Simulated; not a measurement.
# OGeBrH3, PBE: a self-consistent calculation at fixed positions

Program: an electronic-structure code (development build), plane waves with its own PAW datasets. The system is an isolated atom, molecule or cluster in a periodic box.

## Input

Lengths are in Å, energies in eV and positions fractional. Keys for the starting density, mixing and convergence are left out.

```yaml
crystal:
  lattice:
    - [12.607194, 0.0, 0.0]
    - [0.0, 14.378068, 0.0]
    - [0.0, 0.0, 12.574056]
  atoms:
    - { symbol: O, position: [0.414288356, 0.452191374, 0.568880992] }
    - { symbol: Ge, position: [0.467200292, 0.561381607, 0.530050973] }
    - { symbol: Br, position: [0.514800616, 0.359961789, 0.555151068] }
    - { symbol: H, position: [0.589476058, 0.561173638, 0.552406325] }
    - { symbol: H, position: [0.461590386, 0.583491901, 0.41160583] }
    - { symbol: H, position: [0.410523942, 0.640038211, 0.58839417] }
kpoints:
  mp_grid: { grid: [1, 1, 1], shift: [0.0, 0.0, 0.0] }
magnetization:
  spin_polarized: false
scf:
  occupations: { method: fermi_dirac }
  lower_state_search: "off"
hamiltonian:
  pseudopotentials: { kind: paw }
  xc: pbe
basis:
  ecutwfc: 420
```

## Result

- Free energy: -7690.6502 eV per cell, -1281.7750 eV per atom (its zero depends on the PAW datasets)
- Energy extrapolated to zero smearing: -7690.6502 eV per cell
- Valence electrons: 30
- k-points at the start of the run: 1
- Spin: not polarised

Electrons near each atom are the smooth valence density's integral over a sphere (radii in Å: O 0.95, Ge 1.40, Br 1.40, H 0.66). The spheres may overlap, only waves up to 11 Å⁻¹ are summed, and the values aren't ionic charges.

| Atom | Electrons |
|---|---|
| O 1 | 5.67 |
| Ge 2 | 13.85 |
| Br 3 | 6.18 |
| H 4 | 0.68 |
| H 5 | 0.70 |
| H 6 | 0.69 |

Long-wave Fourier components of the smooth valence density, as its integral over the cell times exp(-iG·r), in electrons:

| h k l | d, Å | Re | Im |
|---|---|---|---|
| 0 1 0 | 14.378 | -25.0 | -0.24 |
| 1 0 0 | 12.607 | -27.6 | -5.47 |
| 0 0 1 | 12.574 | -27.5 | 7.61 |
| 1 1 0 | 9.479 | 23.8 | 5.17 |
| 1 -1 0 | 9.479 | 22.1 | 4.93 |
| 0 1 1 | 9.465 | 24.3 | -6.29 |
| 0 1 -1 | 9.465 | 21.8 | 6.15 |
| 1 0 1 | 8.903 | 26.9 | -1.86 |
| 1 0 -1 | 8.903 | 23.7 | 11.8 |
| 1 1 1 | 7.569 | -24.5 | 1.16 |
| 1 1 -1 | 7.569 | -19.4 | -10.0 |
| 1 -1 1 | 7.569 | -20.7 | 0.76 |
| 1 -1 -1 | 7.569 | -20.1 | -10.3 |
| 0 2 0 | 7.189 | 13.8 | -2.16 |

This state isn't known to be the ground state.
